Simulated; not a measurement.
# Pd5Sr, r2SCAN: a self-consistent calculation at fixed positions

Program: an electronic-structure code (development build), plane waves with its own PAW datasets. The cell is strained, with displaced atoms. It was generated, and needn't be a real material.

## Input

Lengths are in Å, energies in eV and positions fractional. Keys for the starting density, mixing and convergence are left out.

```yaml
crystal:
  lattice:
    - [2.72664, 4.656087, 0.016393]
    - [-2.715269, 4.649521, 0.082224]
    - [-0.053726, 0.046467, 4.392328]
  atoms:
    - { symbol: Pd, position: [0.337438, 0.325147, 0.002608] }
    - { symbol: Pd, position: [0.657836, 0.673007, 0.002431] }
    - { symbol: Pd, position: [0.503394, 0.504498, 0.499727] }
    - { symbol: Pd, position: [0.515391, 0.996019, 0.497821] }
    - { symbol: Pd, position: [0.995113, 0.495598, 0.48219] }
    - { symbol: Sr, position: [0.012715, 0.00245, 0.996765] }
kpoints:
  mp_grid: { grid: [4, 4, 4], shift: [0.0, 0.5, 0.5] }
magnetization:
  spin_polarized: false
scf:
  occupations: { method: fermi_dirac }
  lower_state_search: "off"
hamiltonian:
  pseudopotentials: { kind: paw }
  xc: r2scan
basis:
  ecutwfc: 500
```

## Result

- Free energy: -38486.1195 eV per cell, -6414.3533 eV per atom (its zero depends on the PAW datasets)
- Energy extrapolated to zero smearing: -38486.0192 eV per cell
- Valence electrons: 100
- k-points at the start of the run: 32
- Spin: not polarised

Electrons near each atom are the smooth valence density's integral over a sphere (radii in Å: Pd 1.40, Sr 1.40). The spheres may overlap, only waves up to 11 Å⁻¹ are summed, and the values aren't ionic charges.

| Atom | Electrons |
|---|---|
| Pd 1 | 17.35 |
| Pd 2 | 17.39 |
| Pd 3 | 17.39 |
| Pd 4 | 17.39 |
| Pd 5 | 17.37 |
| Sr 6 | 8.06 |

Long-wave Fourier components of the smooth valence density, as its integral over the cell times exp(-iG·r), in electrons:

| h k l | d, Å | Re | Im |
|---|---|---|---|
| 1 0 0 | 4.702 | -24.0 | 1.43 |
| 0 1 0 | 4.691 | -21.8 | 0.19 |
| 1 1 0 | 4.652 | -23.1 | -1.51 |
| 0 0 1 | 4.391 | -7.80 | -2.18 |
| 0 1 1 | 3.257 | 5.92 | 1.05 |
| 1 1 1 | 3.227 | 4.69 | 1.53 |
| 1 0 -1 | 3.226 | 4.07 | -1.55 |
| 1 0 1 | 3.193 | 4.12 | -3.28 |
| 1 1 -1 | 3.160 | 4.67 | -2.07 |
| 0 1 -1 | 3.156 | 5.80 | -1.94 |
| 1 -1 0 | 2.720 | 14.6 | 1.28 |
| 2 1 0 | 2.698 | 14.3 | -1.90 |
| 1 2 0 | 2.691 | 14.4 | 2.36 |
| 2 0 0 | 2.351 | 22.7 | -2.31 |

This state isn't known to be the ground state.
